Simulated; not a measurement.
# Co2Si6Nb2, r2SCAN: a self-consistent calculation at fixed positions

Program: an electronic-structure code (development build), plane waves with its own PAW datasets. The cell is a known structure type with other elements put in, at an estimated volume. It was generated, and needn't be a real material.

## Input

Lengths are in Å, energies in eV and positions fractional. Keys for the starting density, mixing and convergence are left out.

```yaml
crystal:
  lattice:
    - [3.632302, 0.0, 0.0]
    - [1.816151, -10.484687, 0.0]
    - [0.0, 0.0, -3.560612]
  atoms:
    - { symbol: Co, position: [0.205, 0.59, 0.75] }
    - { symbol: Co, position: [0.795, 0.41, 0.25] }
    - { symbol: Si, position: [0.653, 0.694, 0.75] }
    - { symbol: Si, position: [0.347, 0.306, 0.25] }
    - { symbol: Nb, position: [0.928, 0.144, 0.75] }
    - { symbol: Nb, position: [0.072, 0.856, 0.25] }
    - { symbol: Si, position: [0.326, 0.348, 0.75] }
    - { symbol: Si, position: [0.674, 0.652, 0.25] }
    - { symbol: Si, position: [0.525, 0.95, 0.75] }
    - { symbol: Si, position: [0.475, 0.05, 0.25] }
kpoints:
  mp_grid: { grid: [5, 2, 5], shift: [0.0, 0.0, 0.5] }
magnetization:
  spin_polarized: false
scf:
  occupations: { method: fermi_dirac }
  lower_state_search: "off"
hamiltonian:
  pseudopotentials: { kind: paw }
  xc: r2scan
basis:
  ecutwfc: 500
```

## Result

- Free energy: -23212.6878 eV per cell, -2321.2688 eV per atom (its zero depends on the PAW datasets)
- Energy extrapolated to zero smearing: -23212.5902 eV per cell
- Valence electrons: 84
- k-points at the start of the run: 18
- Spin: not polarised

Electrons near each atom are the smooth valence density's integral over a sphere (radii in Å: Co 1.39, Si 1.40, Nb 1.40). The spheres may overlap, only waves up to 11 Å⁻¹ are summed, and the values aren't ionic charges.

| Atom | Electrons |
|---|---|
| Co 1 | 17.10 |
| Co 2 | 17.10 |
| Si 3 | 5.08 |
| Si 4 | 5.08 |
| Nb 5 | 11.35 |
| Nb 6 | 11.35 |
| Si 7 | 4.64 |
| Si 8 | 4.64 |
| Si 9 | 4.30 |
| Si 10 | 4.30 |

Long-wave Fourier components of the smooth valence density, as its integral over the cell times exp(-iG·r), in electrons:

| h k l | d, Å | Re | Im |
|---|---|---|---|
| 0 1 0 | 10.485 | -12.6 | 0.00 |
| 0 2 0 | 5.242 | 6.65 | 0.00 |
| 1 0 0 | 3.579 | 15.4 | 0.00 |
| 1 1 0 | 3.579 | 15.4 | 0.00 |
| 0 3 0 | 3.495 | -2.89 | 0.00 |
| 0 1 1 | 3.372 | -3.70 | 0.00 |
| 0 1 -1 | 3.372 | 3.70 | 0.00 |
| 1 2 0 | 3.223 | -13.5 | 0.00 |
| 1 -1 0 | 3.223 | -13.5 | 0.00 |
| 0 2 1 | 2.946 | 33.9 | 0.00 |
| 0 2 -1 | 2.946 | -33.9 | 0.00 |
| 1 3 0 | 2.746 | 13.5 | 0.00 |
| 1 -2 0 | 2.746 | 13.5 | 0.00 |
| 0 4 0 | 2.621 | -25.8 | 0.00 |

This state isn't known to be the ground state.
